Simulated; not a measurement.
# BaBr, PBE: a self-consistent calculation at fixed positions

Program: an electronic-structure code (development build), plane waves with its own PAW datasets. The cell is a known structure type with other elements put in, at an estimated volume. It was generated, and needn't be a real material.

## Input

Lengths are in Å, energies in eV and positions fractional. Keys for the starting density, mixing and convergence are left out.

```yaml
crystal:
  lattice:
    - [0.0, 3.212138, 3.212138]
    - [3.212138, 0.0, 3.212138]
    - [3.212138, 3.212138, 0.0]
  atoms:
    - { symbol: Ba, position: [0.0, 0.0, 0.0] }
    - { symbol: Br, position: [0.5, 0.5, 0.5] }
kpoints:
  mp_grid: { grid: [5, 5, 5], shift: [0.0, 0.0, 0.0] }
magnetization:
  spin_polarized: false
scf:
  occupations: { method: cold, width: 0.0243 }
  lower_state_search: "off"
hamiltonian:
  pseudopotentials: { kind: paw }
  xc: pbe
basis:
  ecutwfc: 420
```

## Result

- Free energy: -8735.8178 eV per cell, -4367.9089 eV per atom (its zero depends on the PAW datasets)
- Energy extrapolated to zero smearing: -8735.8173 eV per cell
- Valence electrons: 17
- k-points at the start of the run: 10
- Spin: not polarised

Electrons near each atom are the smooth valence density's integral over a sphere (radii in Å: Ba 1.40, Br 1.40). The spheres may overlap, only waves up to 11 Å⁻¹ are summed, and the values aren't ionic charges.

| Atom | Electrons |
|---|---|
| Ba 1 | 7.44 |
| Br 2 | 6.16 |

Long-wave Fourier components of the smooth valence density, as its integral over the cell times exp(-iG·r), in electrons:

| h k l | d, Å | Re | Im |
|---|---|---|---|
| 0 0 1 | 3.709 | 0.82 | 0.00 |
| 0 1 0 | 3.709 | 0.82 | 0.00 |
| 1 0 0 | 3.709 | 0.82 | 0.00 |
| 1 1 1 | 3.709 | 0.82 | 0.00 |
| 0 1 1 | 3.212 | 7.05 | 0.00 |
| 1 0 1 | 3.212 | 7.05 | 0.00 |
| 1 1 0 | 3.212 | 7.05 | 0.00 |
| 0 1 -1 | 2.271 | 3.05 | 0.00 |
| 1 0 -1 | 2.271 | 3.05 | 0.00 |
| 1 1 2 | 2.271 | 3.05 | 0.00 |
| 1 2 1 | 2.271 | 3.05 | 0.00 |
| 1 -1 0 | 2.271 | 3.05 | 0.00 |
| 2 1 1 | 2.271 | 3.05 | 0.00 |
| 0 1 2 | 1.937 | 0.18 | 0.00 |

This state isn't known to be the ground state.
